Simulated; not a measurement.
# F6RbI, PBE: a self-consistent calculation at fixed positions

Program: an electronic-structure code (development build), plane waves with its own PAW datasets. The cell is a known structure type with other elements put in, then strained and with its atoms displaced. It was generated, and needn't be a real material.

## Input

Lengths are in Å, energies in eV and positions fractional. Keys for the starting density, mixing and convergence are left out.

```yaml
crystal:
  lattice:
    - [5.389876, -0.084639, -0.021326]
    - [-0.694335, 5.365106, -0.057938]
    - [-0.620519, -0.734046, 4.929334]
  atoms:
    - { symbol: F, position: [0.082438, 0.823564, 0.668853] }
    - { symbol: F, position: [0.722446, 0.071842, 0.80922] }
    - { symbol: F, position: [0.834618, 0.704282, 0.065407] }
    - { symbol: F, position: [0.960334, 0.200979, 0.324654] }
    - { symbol: F, position: [0.328711, 0.935806, 0.185675] }
    - { symbol: F, position: [0.193489, 0.301501, 0.903201] }
    - { symbol: Rb, position: [0.507693, 0.476768, 0.503235] }
    - { symbol: I, position: [0.976341, 0.004208, 0.007914] }
kpoints:
  mp_grid: { grid: [4, 4, 4], shift: [0.0, 0.5, 0.5] }
magnetization:
  spin_polarized: false
scf:
  occupations: { method: fermi_dirac }
  lower_state_search: "off"
hamiltonian:
  pseudopotentials: { kind: paw }
  xc: pbe
basis:
  ecutwfc: 420
```

## Result

- Free energy: -15626.6046 eV per cell, -1953.3256 eV per atom (its zero depends on the PAW datasets)
- Energy extrapolated to zero smearing: -15626.6046 eV per cell
- Valence electrons: 68
- k-points at the start of the run: 32
- Spin: not polarised

Electrons near each atom are the smooth valence density's integral over a sphere (radii in Å: F 0.96, Rb 1.40, I 1.40). The spheres may overlap, only waves up to 11 Å⁻¹ are summed, and the values aren't ionic charges.

| Atom | Electrons |
|---|---|
| F 1 | 6.70 |
| F 2 | 6.89 |
| F 3 | 6.84 |
| F 4 | 6.81 |
| F 5 | 6.69 |
| F 6 | 6.71 |
| Rb 7 | 7.43 |
| I 8 | 16.74 |

Long-wave Fourier components of the smooth valence density, as the integral over the cell of the density times exp(-iG·r), in electrons:

| h k l | d, Å | Re | Im |
|---|---|---|---|
| 0 1 0 | 5.285 | 19.8 | -1.85 |
| 1 0 0 | 5.276 | 20.0 | 0.51 |
| 0 0 1 | 4.918 | 16.7 | 0.54 |
| 1 -1 0 | 4.084 | 17.9 | 1.36 |
| 0 1 -1 | 3.928 | 15.6 | 1.50 |
| 1 0 -1 | 3.897 | 15.8 | 1.84 |
| 1 1 0 | 3.460 | 13.1 | 1.01 |
| 1 0 1 | 3.358 | 12.1 | 2.60 |
| 0 1 1 | 3.342 | 14.5 | 0.40 |
| 1 -1 1 | 3.156 | 8.74 | 3.35 |
| 1 1 -1 | 3.145 | 9.25 | 0.39 |
| 1 -1 -1 | 3.128 | 10.9 | 1.25 |
| 0 2 0 | 2.642 | 3.31 | 1.65 |
| 2 0 0 | 2.638 | 5.08 | 3.96 |

This state isn't known to be the ground state.
